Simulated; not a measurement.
# Cu2Ba2Te6Y2, r2SCAN: a self-consistent calculation at fixed positions

Program: an electronic-structure code (development build), plane waves with its own PAW datasets. The cell is strained, with displaced atoms. It was generated, and needn't be a real material.

## Input

Lengths are in Å, energies in eV and positions fractional. Keys for the starting density, mixing and convergence are left out.

```yaml
crystal:
  lattice:
    - [4.481324, -0.013067, 0.013846]
    - [2.262493, -7.518031, -0.149052]
    - [-0.03551, -0.239424, -10.889109]
  atoms:
    - { symbol: Cu, position: [0.477259, 0.069899, 0.750878] }
    - { symbol: Cu, position: [0.532015, 0.959071, 0.256436] }
    - { symbol: Ba, position: [0.784149, 0.476604, 0.75214] }
    - { symbol: Ba, position: [0.259717, 0.485378, 0.254591] }
    - { symbol: Te, position: [0.333698, 0.269669, 0.951301] }
    - { symbol: Te, position: [0.630852, 0.701655, 0.433696] }
    - { symbol: Te, position: [0.617523, 0.728412, 0.058163] }
    - { symbol: Te, position: [0.394635, 0.265889, 0.569837] }
    - { symbol: "Y", position: [0.99288, 0.007061, 0.006953] }
    - { symbol: "Y", position: [0.000948, 0.996253, 0.502151] }
    - { symbol: Te, position: [0.047121, 0.873279, 0.743752] }
    - { symbol: Te, position: [0.913208, 0.140887, 0.250505] }
kpoints:
  mp_grid: { grid: [4, 3, 2], shift: [0.0, 0.0, 0.5] }
magnetization:
  spin_polarized: false
scf:
  occupations: { method: gaussian, width: 0.0817 }
  lower_state_search: "off"
hamiltonian:
  pseudopotentials: { kind: paw }
  xc: r2scan
basis:
  ecutwfc: 500
```

## Result

- Free energy: -74896.5052 eV per cell, -6241.3754 eV per atom (its zero depends on the PAW datasets)
- Energy extrapolated to zero smearing: -74896.5052 eV per cell
- Valence electrons: 176
- k-points at the start of the run: 12
- Spin: not polarised

Electrons near each atom are the smooth valence density's integral over a sphere (radii in Å: Cu 1.40, Ba 1.40, Te 1.40, Y 1.40). The spheres may overlap, only waves up to 11 Å⁻¹ are summed, and the values aren't ionic charges.

| Atom | Electrons |
|---|---|
| Cu 1 | 18.61 |
| Cu 2 | 18.46 |
| Ba 3 | 7.34 |
| Ba 4 | 7.35 |
| Te 5 | 14.28 |
| Te 6 | 14.22 |
| Te 7 | 14.21 |
| Te 8 | 14.31 |
| Y 9 | 8.81 |
| Y 10 | 8.81 |
| Te 11 | 14.33 |
| Te 12 | 14.38 |

Long-wave Fourier components of the smooth valence density, as the integral over the cell of the density times exp(-iG·r), in electrons:

| h k l | d, Å | Re | Im |
|---|---|---|---|
| 0 0 1 | 10.882 | -0.41 | -0.86 |
| 0 1 0 | 7.506 | 46.5 | -6.62 |
| 0 1 1 | 6.306 | 12.9 | -0.15 |
| 0 1 -1 | 6.059 | -11.3 | -1.96 |
| 0 0 2 | 5.441 | -19.8 | -1.40 |
| 0 1 2 | 4.498 | -29.7 | 1.96 |
| 0 1 -2 | 4.318 | -24.9 | 5.96 |
| 1 1 0 | 4.301 | -25.4 | 2.88 |
| 1 0 0 | 4.287 | -28.3 | 2.96 |
| 1 0 -1 | 4.014 | -15.2 | -5.97 |
| 1 1 1 | 4.008 | -22.8 | -3.68 |
| 1 1 -1 | 3.992 | 14.7 | -1.18 |
| 1 0 1 | 3.964 | 19.3 | -0.25 |
| 0 2 0 | 3.753 | 1.72 | -6.66 |

This state isn't known to be the ground state.
